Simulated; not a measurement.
# NiNaH3, a composed functional: a self-consistent calculation at fixed positions

Program: an electronic-structure code (development build), plane waves with its own PAW datasets. The cell is disordered. It was generated, and needn't be a real material.

## Input

Lengths are in Å, energies in eV and positions fractional. Keys for the starting density, mixing and convergence are left out.

```yaml
crystal:
  lattice:
    - [4.128854, -0.376829, 0.269384]
    - [0.193412, 3.197012, -0.40447]
    - [0.426965, 0.248181, 3.459598]
  atoms:
    - { symbol: Ni, position: [0.238074, 0.150711, 0.073024] }
    - { symbol: Na, position: [0.80907, 0.494321, 0.681469] }
    - { symbol: H, position: [0.656774, 0.004245, 0.057879] }
    - { symbol: H, position: [0.491832, 0.974919, 0.610068] }
    - { symbol: H, position: [0.82793, 0.972674, 0.2927] }
kpoints:
  mp_grid: { grid: [5, 6, 5], shift: [0.0, 0.0, 0.0] }
magnetization:
  spin_polarized: false
scf:
  occupations: { method: fermi_dirac }
  lower_state_search: "off"
hamiltonian:
  pseudopotentials: { kind: paw }
  xc: { exchange: rpw86, correlation: lda }
basis:
  ecutwfc: 420
```

## Result

- Free energy: -7452.3109 eV per cell, -1490.4622 eV per atom (its zero depends on the PAW datasets)
- Energy extrapolated to zero smearing: -7452.2898 eV per cell
- Valence electrons: 30
- k-points at the start of the run: 76
- Spin: not polarised

Electrons near each atom are the smooth valence density's integral over a sphere (radii in Å: Ni 1.38, Na 1.40, H 0.66). The spheres may overlap, only waves up to 11 Å⁻¹ are summed, and the values aren't ionic charges.

| Atom | Electrons |
|---|---|
| Ni 1 | 17.41 |
| Na 2 | 8.50 |
| H 3 | 0.64 |
| H 4 | 0.64 |
| H 5 | 0.68 |

Long-wave Fourier components of the smooth valence density, as the integral over the cell of the density times exp(-iG·r), in electrons:

| h k l | d, Å | Re | Im |
|---|---|---|---|
| 1 0 0 | 4.086 | 2.94 | -7.10 |
| 0 0 1 | 3.435 | 9.96 | -0.48 |
| 0 1 0 | 3.223 | 3.62 | -11.4 |
| 1 0 1 | 2.895 | -10.7 | -13.1 |
| 1 -1 0 | 2.569 | 7.63 | -11.3 |
| 1 1 0 | 2.494 | -12.1 | -12.8 |
| 1 0 -1 | 2.426 | 9.73 | -13.9 |
| 0 1 -1 | 2.399 | 12.8 | 0.16 |
| 0 1 1 | 2.305 | 4.58 | -17.3 |
| 1 -1 1 | 2.216 | 12.3 | -9.83 |
| 1 1 1 | 2.097 | -4.40 | -2.16 |
| 2 0 0 | 2.043 | -14.5 | 2.13 |
| 1 1 -1 | 1.948 | -8.46 | -5.12 |
| 1 -1 -1 | 1.929 | 6.33 | 3.60 |

This state isn't known to be the ground state. Spin polarisation was switched off, and a magnetic state may lie much lower.
